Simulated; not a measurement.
# Nb2P2S2, r2SCANh: a self-consistent calculation at fixed positions

Program: an electronic-structure code (development build), plane waves with its own PAW datasets. The cell is strained, with displaced atoms. It was generated, and needn't be a real material.

## Input

Lengths are in Å, energies in eV and positions fractional. Keys for the starting density, mixing and convergence are left out.

```yaml
crystal:
  lattice:
    - [-0.148985, 0.054727, 4.739407]
    - [3.510968, -0.010154, -0.108404]
    - [1.812433, 5.993039, -2.355106]
  atoms:
    - { symbol: Nb, position: [0.627806, 0.908965, 0.250162], spin: 1.0 }
    - { symbol: Nb, position: [0.356166, 0.117641, 0.739599], spin: 1.0 }
    - { symbol: P, position: [0.239658, 0.516843, 0.006987] }
    - { symbol: P, position: [0.748084, 0.519918, 0.999425] }
    - { symbol: S, position: [0.207422, 0.779303, 0.431059] }
    - { symbol: S, position: [0.80386, 0.238717, 0.58586] }
kpoints:
  mp_grid: { grid: [2, 3, 2], shift: [0, 0, 0] }
magnetization:
  spin_polarized: true
scf:
  occupations: { method: gaussian, width: 0.0715 }
hamiltonian:
  pseudopotentials: { kind: paw }
  xc: r2scanh
basis:
  ecutwfc: 500
```

## Result

The hybrid ran on the mesh above. Its free energy and density were then corrected to a 4×5×3 mesh, by adding the change that an r2SCAN run showed between the two meshes.

- Free energy: -12461.4612 eV per cell, -2076.9102 eV per atom (its zero depends on the PAW datasets)
- Valence electrons: 48
- k-points at the start of the run: 8
- Spin: collinear
- Total spin moment of the cell: about 0.7 μB

Electrons near each atom are the smooth valence density's integral over a sphere (radii in Å: Nb 1.40, P 1.39, S 1.32). The spheres may overlap, only waves up to 11 Å⁻¹ are summed, and the values aren't ionic charges. The spin moments are the program's own, from other spheres that don't overlap.

| Atom | Electrons | Spin moment, μB |
|---|---|---|
| Nb 1 | 11.31 | 0.22 |
| Nb 2 | 11.36 | 0.24 |
| P 3 | 4.83 | -0.02 |
| P 4 | 4.84 | -0.02 |
| S 5 | 5.50 | 0.00 |
| S 6 | 5.49 | 0.00 |

Long-wave Fourier components of the smooth valence density, as the integral over the cell of the density times exp(-iG·r), in electrons:

| h k l | d, Å | Re | Im |
|---|---|---|---|
| 0 0 1 | 6.024 | -1.60 | 0.29 |
| 1 0 0 | 4.439 | -9.69 | -0.70 |
| 1 0 -1 | 4.371 | -11.8 | -0.21 |
| 0 1 0 | 3.370 | 8.42 | -0.54 |
| 0 1 1 | 3.362 | 6.63 | -0.08 |
| 1 0 1 | 3.097 | 6.68 | 1.25 |
| 1 0 -2 | 3.028 | 6.34 | -0.36 |
| 0 0 2 | 3.012 | -6.90 | -1.38 |
| 1 -1 -1 | 2.905 | -8.01 | -0.96 |
| 1 1 0 | 2.737 | -7.50 | -0.03 |
| 0 1 -1 | 2.647 | -12.0 | 1.08 |
| 0 1 2 | 2.635 | -14.9 | 1.04 |
| 1 -1 0 | 2.635 | -4.47 | -0.18 |
| 1 -1 -2 | 2.598 | -2.08 | -0.34 |

This state isn't known to be the ground state. The atoms' spin moments are those before the correction to the finer mesh.
